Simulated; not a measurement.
# Si6Nb3, PBEsol: a self-consistent calculation at fixed positions

Program: an electronic-structure code (development build), plane waves with its own PAW datasets. The cell matches entry 1539276 of the Crystallography Open Database, at 1.038 times its volume per atom.

## Input

Lengths are in Å, energies in eV and positions fractional. Keys for the starting density, mixing and convergence are left out.

```yaml
crystal:
  lattice:
    - [4.85462635, 0.0, 0.0]
    - [-2.42731318, 4.20423401, 0.0]
    - [0.0, 0.0, 6.67232646]
  atoms:
    - { symbol: Si, position: [0.167, 0.334, 0.0] }
    - { symbol: Si, position: [0.833, 0.167, 0.66667] }
    - { symbol: Si, position: [0.666, 0.833, 0.33333] }
    - { symbol: Si, position: [0.833, 0.666, 0.0] }
    - { symbol: Si, position: [0.167, 0.833, 0.66667] }
    - { symbol: Si, position: [0.334, 0.167, 0.33333] }
    - { symbol: Nb, position: [0.5, 0.0, 0.0] }
    - { symbol: Nb, position: [0.5, 0.5, 0.66667] }
    - { symbol: Nb, position: [0.0, 0.5, 0.33333] }
kpoints:
  mp_grid: { grid: [4, 4, 3], shift: [0.0, 0.0, 0.5] }
magnetization:
  spin_polarized: false
scf:
  occupations: { method: fermi_dirac }
  lower_state_search: "off"
hamiltonian:
  pseudopotentials: { kind: paw }
  xc: pbesol
basis:
  ecutwfc: 420
```

## Result

- Free energy: -17221.0633 eV per cell, -1913.4515 eV per atom (its zero depends on the PAW datasets)
- Energy extrapolated to zero smearing: -17221.0134 eV per cell
- Valence electrons: 63
- k-points at the start of the run: 8
- Spin: not polarised

Electrons near each atom are the smooth valence density's integral over a sphere (radii in Å: Si 1.40, Nb 1.40). The spheres may overlap, only waves up to 11 Å⁻¹ are summed, and the values aren't ionic charges.

| Atom | Electrons |
|---|---|
| Si 1 | 3.53 |
| Si 2 | 3.53 |
| Si 3 | 3.53 |
| Si 4 | 3.53 |
| Si 5 | 3.53 |
| Si 6 | 3.53 |
| Nb 7 | 11.55 |
| Nb 8 | 11.55 |
| Nb 9 | 11.55 |

Long-wave Fourier components of the smooth valence density, as its integral over the cell times exp(-iG·r), in electrons:

| h k l | d, Å | Re | Im |
|---|---|---|---|
| 1 -1 0 | 4.204 | -7.05 | 0.00 |
| 1 0 0 | 4.204 | -7.05 | 0.00 |
| 0 1 0 | 4.204 | -7.05 | 0.00 |
| 1 -1 1 | 3.557 | -6.48 | 11.2 |
| 1 -1 -1 | 3.557 | -6.48 | -11.2 |
| 1 0 1 | 3.557 | -6.48 | -11.2 |
| 1 0 -1 | 3.557 | -6.48 | 11.2 |
| 0 1 1 | 3.557 | 13.0 | 0.00 |
| 0 1 -1 | 3.557 | 13.0 | 0.00 |
| 1 -1 2 | 2.613 | -5.06 | -8.76 |
| 1 -1 -2 | 2.613 | -5.06 | 8.76 |
| 0 1 2 | 2.613 | 10.1 | 0.00 |
| 0 1 -2 | 2.613 | 10.1 | 0.00 |
| 1 0 2 | 2.613 | -5.06 | 8.76 |

This state isn't known to be the ground state.
